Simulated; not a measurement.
# Li8Sn4Ag4, a composed functional: a self-consistent calculation at fixed positions

Program: an electronic-structure code (development build), plane waves with its own PAW datasets. The cell is a slab in vacuum. It was generated, and needn't be a real material.

## Input

Lengths are in Å, energies in eV and positions fractional. Keys for the starting density, mixing and convergence are left out.

```yaml
crystal:
  lattice:
    - [4.483388, 0.0, 0.0]
    - [2.198744, 3.841599, 0.0]
    - [0.0, 0.0, 31.99330213]
  atoms:
    - { symbol: Li, position: [0.490557, 0.471008, 0.32926349] }
    - { symbol: Li, position: [0.889281, 0.794676, 0.45470404] }
    - { symbol: Li, position: [0.335644, 0.105545, 0.57782809] }
    - { symbol: Li, position: [0.755808, 0.423585, 0.70627841] }
    - { symbol: Li, position: [0.794606, 0.793684, 0.26568061] }
    - { symbol: Li, position: [0.213876, 0.13999, 0.391212] }
    - { symbol: Li, position: [0.606077, 0.455985, 0.51618558] }
    - { symbol: Li, position: [0.994265, 0.772261, 0.64055594] }
    - { symbol: Sn, position: [0.871108, 0.791711, 0.3604792] }
    - { symbol: Sn, position: [0.303194, 0.085013, 0.48418098] }
    - { symbol: Sn, position: [0.687254, 0.445921, 0.60760545] }
    - { symbol: Sn, position: [0.092805, 0.76487, 0.73431939] }
    - { symbol: Ag, position: [0.165667, 0.121162, 0.29455273] }
    - { symbol: Ag, position: [0.555871, 0.450174, 0.42357519] }
    - { symbol: Ag, position: [0.940546, 0.786181, 0.54679328] }
    - { symbol: Ag, position: [0.333595, 0.128708, 0.67231192] }
kpoints:
  mp_grid: { grid: [5, 5, 1], shift: [0.5, 0.5, 0.0] }
magnetization:
  spin_polarized: false
scf:
  occupations: { method: fermi_dirac }
  lower_state_search: "off"
hamiltonian:
  pseudopotentials: { kind: paw }
  xc:
    exchange: { pbe: { weight: 1.0, kappa: 0.753, mu: 0.1818 } }
    correlation: lyp
efield:
  axis: 3
  dipole_correction: true
basis:
  ecutwfc: 420
```

## Result

- Free energy: -55811.5431 eV per cell, -3488.2214 eV per atom (its zero depends on the PAW datasets)
- Energy extrapolated to zero smearing: -55811.4278 eV per cell
- Valence electrons: 156
- k-points at the start of the run: 13
- Spin: not polarised

Electrons near each atom are the smooth valence density's integral over a sphere (radii in Å: Li 1.40, Sn 1.40, Ag 1.40). The spheres may overlap, only waves up to 11 Å⁻¹ are summed, and the values aren't ionic charges.

| Atom | Electrons |
|---|---|
| Li 1 | 2.80 |
| Li 2 | 2.93 |
| Li 3 | 2.90 |
| Li 4 | 2.85 |
| Li 5 | 2.51 |
| Li 6 | 2.86 |
| Li 7 | 2.89 |
| Li 8 | 2.86 |
| Sn 9 | 12.29 |
| Sn 10 | 12.31 |
| Sn 11 | 12.28 |
| Sn 12 | 12.13 |
| Ag 13 | 18.02 |
| Ag 14 | 18.04 |
| Ag 15 | 18.06 |
| Ag 16 | 18.03 |

Long-wave Fourier components of the smooth valence density, as its integral over the cell times exp(-iG·r), in electrons:

| h k l | d, Å | Re | Im |
|---|---|---|---|
| 0 0 1 | 31.993 | -99.2 | 4.32 |
| 0 0 2 | 15.997 | 0.49 | -0.39 |
| 0 0 3 | 10.664 | 31.1 | -3.57 |
| 0 0 4 | 7.998 | 2.11 | 0.49 |
| 0 0 5 | 6.399 | -20.5 | 1.83 |
| 0 0 6 | 5.332 | -2.32 | 0.25 |
| 0 0 7 | 4.571 | 22.5 | 3.37 |
| 0 0 8 | 3.999 | -13.6 | -13.3 |
| 1 0 0 | 3.891 | 7.90 | -10.7 |
| 1 0 1 | 3.863 | 5.37 | -3.03 |
| 1 0 -1 | 3.863 | -1.70 | -1.35 |
| 1 1 0 | 3.853 | -5.79 | -0.95 |
| 0 1 0 | 3.842 | 11.2 | 1.15 |
| 1 1 1 | 3.826 | -8.57 | -2.85 |

This state isn't known to be the ground state.
